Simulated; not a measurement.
# Cs2PtCl6, Hartree-Fock: a self-consistent calculation at fixed positions

Program: an electronic-structure code (development build), plane waves with its own PAW datasets. The cell is strained, with displaced atoms. It was generated, and needn't be a real material.

## Input

Lengths are in Å, energies in eV and positions fractional. Keys for the starting density, mixing and convergence are left out.

```yaml
crystal:
  lattice:
    - [-0.04289, 5.236514, 5.187554]
    - [5.121254, -0.01141, 5.156074]
    - [5.146361, 5.230142, -0.036518]
  atoms:
    - { symbol: Cs, position: [0.216696, 0.244004, 0.278489] }
    - { symbol: Cs, position: [0.761959, 0.769383, 0.740352] }
    - { symbol: Pt, position: [0.979444, 0.999917, 0.002676] }
    - { symbol: Cl, position: [0.746105, 0.264503, 0.241106] }
    - { symbol: Cl, position: [0.233459, 0.737574, 0.24998] }
    - { symbol: Cl, position: [0.235063, 0.804711, 0.728643] }
    - { symbol: Cl, position: [0.735858, 0.257949, 0.759164] }
    - { symbol: Cl, position: [0.237796, 0.233259, 0.762082] }
    - { symbol: Cl, position: [0.75509, 0.771568, 0.226327] }
kpoints:
  mp_grid: { grid: [2, 2, 2], shift: [0, 0, 0] }
magnetization:
  spin_polarized: false
scf:
  occupations: { method: fermi_dirac, width: 0.0927 }
hamiltonian:
  pseudopotentials: { kind: paw }
  xc: hf
basis:
  ecutwfc: 420
```

## Result

The hybrid ran on the mesh above. Its free energy and density were then corrected to a 3×3×3 mesh, by adding the change that a PBE run showed between the two meshes.

- Free energy: -30002.9815 eV per cell, -3333.6646 eV per atom (its zero depends on the PAW datasets)
- Valence electrons: 78
- k-points at the start of the run: 8
- Spin: not polarised

Electrons near each atom are the smooth valence density's integral over a sphere (radii in Å: Cs 1.40, Pt 1.40, Cl 1.28). The spheres may overlap, only waves up to 11 Å⁻¹ are summed, and the values aren't ionic charges.

| Atom | Electrons |
|---|---|
| Cs 1 | 6.67 |
| Cs 2 | 6.67 |
| Pt 3 | 16.40 |
| Cl 4 | 6.18 |
| Cl 5 | 6.16 |
| Cl 6 | 6.20 |
| Cl 7 | 6.16 |
| Cl 8 | 6.19 |
| Cl 9 | 6.25 |

Long-wave Fourier components of the smooth valence density, as the integral over the cell of the density times exp(-iG·r), in electrons:

| h k l | d, Å | Re | Im |
|---|---|---|---|
| 1 0 0 | 6.029 | 18.3 | 2.10 |
| 0 0 1 | 6.019 | 15.1 | -0.17 |
| 0 1 0 | 5.980 | 18.5 | -0.49 |
| 1 1 1 | 5.963 | 16.5 | 1.73 |
| 1 0 1 | 5.239 | 13.7 | 3.17 |
| 1 1 0 | 5.190 | 14.0 | 1.02 |
| 0 1 1 | 5.155 | 14.0 | 2.41 |
| 0 1 -1 | 3.689 | 11.2 | -2.24 |
| 2 1 1 | 3.685 | 11.3 | 1.07 |
| 1 0 -1 | 3.682 | 11.2 | 4.37 |
| 1 -1 0 | 3.681 | 12.0 | -0.32 |
| 1 1 2 | 3.668 | 11.6 | 0.37 |
| 1 2 1 | 3.634 | 11.8 | 3.78 |
| 2 0 1 | 3.158 | 10.1 | 2.69 |

This state isn't known to be the ground state.
